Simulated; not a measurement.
# SnVFe2, r2SCANh: a self-consistent calculation at fixed positions

Program: an electronic-structure code (development build), plane waves with its own PAW datasets. The cell matches entry 1523356 of the Crystallography Open Database, at 1.041 times its volume per atom.

## Input

Lengths are in Å, energies in eV and positions fractional. Keys for the starting density, mixing and convergence are left out.

```yaml
crystal:
  lattice:
    - [0.0, 3.01992, 3.01992]
    - [3.01992, 0.0, 3.01992]
    - [3.01992, 3.01992, 0.0]
  atoms:
    - { symbol: Sn, position: [0.0, 0.0, 0.0] }
    - { symbol: V, position: [0.5, 0.5, 0.5], spin: 2.0 }
    - { symbol: Fe, position: [0.25, 0.25, 0.25], spin: -4.0 }
    - { symbol: Fe, position: [0.75, 0.75, 0.75], spin: 4.0 }
kpoints:
  mp_grid: { grid: [5, 5, 5], shift: [0, 0, 0] }
magnetization:
  spin_polarized: true
scf:
  occupations: { method: fermi_dirac, width: 0.0201 }
hamiltonian:
  pseudopotentials: { kind: paw }
  xc: r2scanh
basis:
  ecutwfc: 500
```

## Result

- Free energy: -17924.1245 eV per cell, -4481.0311 eV per atom (its zero depends on the PAW datasets)
- Energy extrapolated to zero smearing: -17924.1240 eV per cell
- Valence electrons: 59
- k-points at the start of the run: 10
- Spin: collinear
- Total spin moment of the cell: about 3.4 μB

Electrons near each atom are the smooth valence density's integral over a sphere (radii in Å: Sn 1.40, V 1.40, Fe 1.40). The spheres may overlap, only waves up to 11 Å⁻¹ are summed, and the values aren't ionic charges. The spin moments are the program's own, from other spheres that don't overlap.

| Atom | Electrons | Spin moment, μB |
|---|---|---|
| Sn 1 | 12.74 | 0.01 |
| V 2 | 12.31 | -1.66 |
| Fe 3 | 15.87 | 2.74 |
| Fe 4 | 15.87 | 2.74 |

Long-wave Fourier components of the smooth valence density, as the integral over the cell of the density times exp(-iG·r), in electrons:

| h k l | d, Å | Re | Im |
|---|---|---|---|
| 0 1 1 | 3.020 | -6.41 | 0.00 |
| 1 0 1 | 3.020 | -6.41 | 0.00 |
| 1 1 0 | 3.020 | -6.41 | 0.00 |
| 0 1 -1 | 2.135 | 29.6 | 0.00 |
| 1 0 -1 | 2.135 | 29.6 | 0.00 |
| 1 1 2 | 2.135 | 29.6 | 0.00 |
| 1 2 1 | 2.135 | 29.5 | 0.00 |
| 1 -1 0 | 2.135 | 29.6 | 0.00 |
| 2 1 1 | 2.135 | 29.6 | 0.00 |
| 1 1 -1 | 1.821 | -0.44 | 0.00 |
| 1 2 0 | 1.821 | -0.46 | 0.00 |
| 2 1 0 | 1.821 | -0.44 | 0.00 |
| 2 2 1 | 1.821 | -0.46 | 0.00 |
| 0 1 2 | 1.821 | -0.44 | 0.00 |

This state isn't known to be the ground state.
